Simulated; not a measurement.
# TeCd4P3, a composed functional: a self-consistent calculation at fixed positions

Program: an electronic-structure code (development build), plane waves with its own PAW datasets. The cell is a known structure type with other elements put in, then strained and with its atoms displaced. It was generated, and needn't be a real material.

## Input

Lengths are in Å, energies in eV and positions fractional. Keys for the starting density, mixing and convergence are left out.

```yaml
crystal:
  lattice:
    - [4.263042, 0.000559, 0.001753]
    - [-2.131037, 3.685574, 0.002091]
    - [-2.126611, 1.237623, 11.533079]
  atoms:
    - { symbol: Te, position: [0.480418, 0.479904, 0.492852] }
    - { symbol: Cd, position: [0.091077, 0.915445, 0.266619] }
    - { symbol: Cd, position: [0.914044, 0.10186, 0.727288] }
    - { symbol: Cd, position: [0.305287, 0.701723, 0.90544] }
    - { symbol: Cd, position: [0.70683, 0.302202, 0.099601] }
    - { symbol: P, position: [0.236213, 0.766472, 0.691613] }
    - { symbol: P, position: [0.774726, 0.249006, 0.313812] }
    - { symbol: P, position: [0.004586, 0.002268, 0.005996] }
kpoints:
  mp_grid: { grid: [5, 5, 2], shift: [0.0, 0.0, 0.5] }
magnetization:
  spin_polarized: false
scf:
  occupations: { method: fermi_dirac }
  lower_state_search: "off"
hamiltonian:
  pseudopotentials: { kind: paw }
  xc: { exchange: { slater: 0.28, pbe: 0.72 }, correlation: pbesol }
basis:
  ecutwfc: 420
```

## Result

- Free energy: -42005.4313 eV per cell, -5250.6789 eV per atom (its zero depends on the PAW datasets)
- Energy extrapolated to zero smearing: -42005.3439 eV per cell
- Valence electrons: 111
- k-points at the start of the run: 25
- Spin: not polarised

Electrons near each atom are the smooth valence density's integral over a sphere (radii in Å: Te 1.40, Cd 1.40, P 1.39). The spheres may overlap, only waves up to 11 Å⁻¹ are summed, and the values aren't ionic charges.

| Atom | Electrons |
|---|---|
| Te 1 | 13.86 |
| Cd 2 | 18.89 |
| Cd 3 | 18.89 |
| Cd 4 | 18.83 |
| Cd 5 | 18.86 |
| P 6 | 4.54 |
| P 7 | 4.51 |
| P 8 | 4.46 |

Long-wave Fourier components of the smooth valence density, as its integral over the cell times exp(-iG·r), in electrons:

| h k l | d, Å | Re | Im |
|---|---|---|---|
| 0 0 1 | 11.533 | 12.8 | -1.39 |
| 0 0 2 | 5.766 | -10.3 | -0.59 |
| 0 0 3 | 3.844 | -0.33 | -1.06 |
| 1 0 0 | 3.671 | 8.85 | -1.50 |
| 1 -1 -1 | 3.669 | 8.49 | 1.22 |
| 0 1 0 | 3.664 | 7.81 | -2.64 |
| 1 -1 0 | 3.609 | -3.43 | 0.95 |
| 1 0 -1 | 3.608 | -2.81 | 1.04 |
| 0 1 1 | 3.606 | -2.15 | 2.19 |
| 1 0 1 | 3.397 | 6.77 | 0.84 |
| 1 -1 -2 | 3.394 | 6.04 | -0.59 |
| 0 1 -1 | 3.389 | 6.19 | 2.16 |
| 1 -1 1 | 3.256 | -60.9 | -0.91 |
| 0 1 2 | 3.255 | -59.9 | -0.89 |

This state isn't known to be the ground state.
